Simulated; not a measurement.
# Ag2S4Fe2, PBE +U: a self-consistent calculation at fixed positions

Program: an electronic-structure code (development build), plane waves with its own PAW datasets. The cell matches entry 1509337 of the Crystallography Open Database, at 1.020 times its volume per atom.

## Input

Lengths are in Å, energies in eV and positions fractional. Keys for the starting density, mixing and convergence are left out.

```yaml
crystal:
  lattice:
    - [-2.84924267, 2.84924267, 5.18501758]
    - [2.84924267, -2.84924267, 5.18501758]
    - [2.84924267, 2.84924267, -5.18501758]
  atoms:
    - { symbol: Ag, position: [0.0, 0.0, 0.0] }
    - { symbol: Ag, position: [0.75, 0.25, 0.5] }
    - { symbol: S, position: [0.375, 0.415, 0.54] }
    - { symbol: S, position: [0.585, 0.125, 0.96] }
    - { symbol: S, position: [0.875, 0.835, 0.46] }
    - { symbol: S, position: [0.165, 0.625, 0.04] }
    - { symbol: Fe, position: [0.5, 0.5, 0.0], spin: 4.0 }
    - { symbol: Fe, position: [0.25, 0.75, 0.5], spin: 4.0 }
kpoints:
  mp_grid: { grid: [4, 4, 5], shift: [0.0, 0.0, 0.0] }
magnetization:
  spin_polarized: true
scf:
  occupations: { method: tetrahedron }
hamiltonian:
  pseudopotentials: { kind: paw }
  xc: pbe
  hubbard:
    projectors: all-electron-ortho-atomic
    sites: [{ species: Fe, l: d, u_eff: 4.59 }]
basis:
  ecutwfc: 420
```

## Result

- Free energy: -27747.5173 eV per cell, -3468.4397 eV per atom (its zero depends on the PAW datasets)
- Valence electrons: 94
- k-points at the start of the run: 42 (the crystal's symmetry wasn't imposed)
- Spin: collinear
- Total spin moment of the cell: about 6.0 μB

Electrons near each atom are the smooth valence density's integral over a sphere (radii in Å: Ag 1.40, S 1.32, Fe 1.40). The spheres may overlap, only waves up to 11 Å⁻¹ are summed, and the values aren't ionic charges. The spin moments are the program's own, from other spheres that don't overlap.

| Atom | Electrons | Spin moment, μB |
|---|---|---|
| Ag 1 | 18.02 | -0.12 |
| Ag 2 | 18.02 | -0.12 |
| S 3 | 5.44 | -0.14 |
| S 4 | 5.44 | -0.14 |
| S 5 | 5.44 | -0.14 |
| S 6 | 5.44 | -0.14 |
| Fe 7 | 15.61 | 3.18 |
| Fe 8 | 15.61 | 3.18 |

Long-wave Fourier components of the smooth valence density, as its integral over the cell times exp(-iG·r), in electrons:

| h k l | d, Å | Re | Im |
|---|---|---|---|
| 1 0 0 | 4.994 | 0.75 | 0.75 |
| 1 0 -1 | 4.994 | 0.75 | -0.75 |
| 0 1 0 | 4.994 | 0.75 | -0.75 |
| 0 1 -1 | 4.994 | 0.75 | 0.75 |
| 0 2 -1 | 3.182 | 49.5 | -11.2 |
| 1 1 0 | 3.182 | 49.6 | 11.2 |
| 1 1 -2 | 3.182 | 49.6 | 11.2 |
| 2 0 -1 | 3.182 | 49.5 | -11.2 |
| 1 2 -2 | 2.955 | 2.13 | -2.13 |
| 1 2 -1 | 2.955 | 2.13 | 2.13 |
| 2 1 -1 | 2.955 | 2.13 | -2.13 |
| 2 1 -2 | 2.955 | 2.13 | 2.13 |
| 1 -1 1 | 2.849 | 37.3 | 0.00 |
| 1 -1 -1 | 2.849 | 37.3 | 0.00 |

A later search on this cell and these settings reached a state 29 meV per atom lower, so the state above isn't the ground state.
